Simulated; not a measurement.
# W2Mg2, PBE: a self-consistent calculation at fixed positions

Program: an electronic-structure code (development build), plane waves with its own PAW datasets. The cell matches entry 9015083 of the Crystallography Open Database, at 0.995 times its volume per atom.

## Input

Lengths are in Å, energies in eV and positions fractional. Keys for the starting density, mixing and convergence are left out.

```yaml
crystal:
  lattice:
    - [4.671814, 0.0, 0.0]
    - [0.0, 5.6501, 0.0]
    - [0.02829, 0.0, 4.911315]
  atoms:
    - { symbol: W, position: [0.0, 0.182, 0.25] }
    - { symbol: W, position: [0.0, 0.818, 0.75] }
    - { symbol: Mg, position: [0.5, 0.68, 0.25] }
    - { symbol: Mg, position: [0.5, 0.32, 0.75] }
kpoints:
  mp_grid: { grid: [4, 3, 4], shift: [0.5, 0.0, 0.0] }
magnetization:
  spin_polarized: false
scf:
  occupations: { method: fermi_dirac }
  lower_state_search: "off"
hamiltonian:
  pseudopotentials: { kind: paw }
  xc: pbe
basis:
  ecutwfc: 420
```

## Result

- Free energy: -24607.4827 eV per cell, -6151.8707 eV per atom (its zero depends on the PAW datasets)
- Energy extrapolated to zero smearing: -24607.3990 eV per cell
- Valence electrons: 48
- k-points at the start of the run: 16
- Spin: not polarised

Electrons near each atom are the smooth valence density's integral over a sphere (radii in Å: W 1.40, Mg 1.40). The spheres may overlap, only waves up to 11 Å⁻¹ are summed, and the values aren't ionic charges.

| Atom | Electrons |
|---|---|
| W 1 | 11.74 |
| W 2 | 11.74 |
| Mg 3 | 8.64 |
| Mg 4 | 8.64 |

Long-wave Fourier components of the smooth valence density, as its integral over the cell times exp(-iG·r), in electrons:

| h k l | d, Å | Re | Im |
|---|---|---|---|
| 0 1 0 | 5.650 | 2.11 | 0.00 |
| 1 0 0 | 4.672 | 4.24 | 0.00 |
| 0 1 1 | 3.707 | -2.15 | 0.00 |
| 0 1 -1 | 3.707 | 2.15 | 0.00 |
| 1 1 0 | 3.600 | 13.7 | 0.00 |
| 1 -1 0 | 3.600 | 13.7 | 0.00 |
| 1 1 1 | 2.910 | -25.0 | 0.00 |
| 1 -1 1 | 2.910 | 25.0 | 0.00 |
| 1 1 -1 | 2.898 | 24.9 | 0.00 |
| 1 -1 -1 | 2.898 | -24.9 | 0.00 |
| 0 2 0 | 2.825 | -17.3 | 0.00 |
| 0 0 2 | 2.456 | -23.8 | 0.00 |
| 0 2 1 | 2.449 | -18.2 | 0.00 |
| 0 2 -1 | 2.449 | 18.2 | 0.00 |

This state isn't known to be the ground state.
